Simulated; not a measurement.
# Pb2Ti2O6, PBE +U: a self-consistent calculation at fixed positions

Program: an electronic-structure code (development build), plane waves with its own PAW datasets. The cell matches entry 2107532 of the Crystallography Open Database, at 1.017 times its volume per atom.

## Input

Lengths are in Å, energies in eV and positions fractional. Keys for the starting density, mixing and convergence are left out.

```yaml
crystal:
  lattice:
    - [3.9902646, 3.9902646, 0.0]
    - [0.0, 3.9902646, 3.9902646]
    - [3.9902646, 0.0, 3.9902646]
  atoms:
    - { symbol: Pb, position: [0.0, 0.0, 0.0] }
    - { symbol: Pb, position: [0.5, 0.5, 0.5] }
    - { symbol: Ti, position: [0.25, 0.25, 0.25] }
    - { symbol: Ti, position: [0.75, 0.75, 0.75] }
    - { symbol: O, position: [0.0, 0.5, 0.0] }
    - { symbol: O, position: [0.5, 0.0, 0.5] }
    - { symbol: O, position: [0.0, 0.0, 0.5] }
    - { symbol: O, position: [0.5, 0.5, 0.0] }
    - { symbol: O, position: [0.0, 0.5, 0.5] }
    - { symbol: O, position: [0.5, 0.0, 0.0] }
kpoints:
  mp_grid: { grid: [4, 4, 4], shift: [0.0, 0.0, 0.0] }
magnetization:
  spin_polarized: true
scf:
  occupations: { method: fermi_dirac }
hamiltonian:
  pseudopotentials: { kind: paw }
  xc: pbe
  hubbard:
    projectors: all-electron-ortho-atomic
    sites: [{ species: Ti, l: d, u_eff: 4.81 }]
basis:
  ecutwfc: 420
```

## Result

- Free energy: -32216.5910 eV per cell, -3221.6591 eV per atom (its zero depends on the PAW datasets)
- Energy extrapolated to zero smearing: -32216.5910 eV per cell
- Valence electrons: 88
- k-points at the start of the run: 8
- Spin: collinear, with every site's spin moment under 0.01 μB

Electrons near each atom are the smooth valence density's integral over a sphere (radii in Å: Pb 1.40, Ti 1.40, O 0.95). The spheres may overlap, only waves up to 11 Å⁻¹ are summed, and the values aren't ionic charges.

| Atom | Electrons |
|---|---|
| Pb 1 | 11.76 |
| Pb 2 | 11.76 |
| Ti 3 | 11.57 |
| Ti 4 | 11.57 |
| O 5 | 5.70 |
| O 6 | 5.70 |
| O 7 | 5.70 |
| O 8 | 5.70 |
| O 9 | 5.70 |
| O 10 | 5.70 |

Long-wave Fourier components of the smooth valence density, as its integral over the cell times exp(-iG·r), in electrons:

| h k l | d, Å | Re | Im |
|---|---|---|---|
| 0 1 1 | 3.990 | -8.55 | 0.00 |
| 1 0 1 | 3.990 | -8.55 | 0.00 |
| 1 1 0 | 3.990 | -8.55 | 0.00 |
| 0 1 -1 | 2.821 | 18.7 | 0.00 |
| 1 0 -1 | 2.821 | 18.7 | 0.00 |
| 1 1 2 | 2.821 | 18.7 | 0.00 |
| 1 2 1 | 2.821 | 18.7 | 0.00 |
| 1 -1 0 | 2.821 | 18.7 | 0.00 |
| 2 1 1 | 2.821 | 18.7 | 0.00 |
| 0 0 2 | 2.304 | 21.4 | 0.00 |
| 0 2 0 | 2.304 | 21.4 | 0.00 |
| 2 0 0 | 2.304 | 21.4 | 0.00 |
| 2 2 2 | 2.304 | 21.4 | 0.00 |
| 0 2 2 | 1.995 | 36.2 | 0.00 |

This state isn't known to be the ground state.
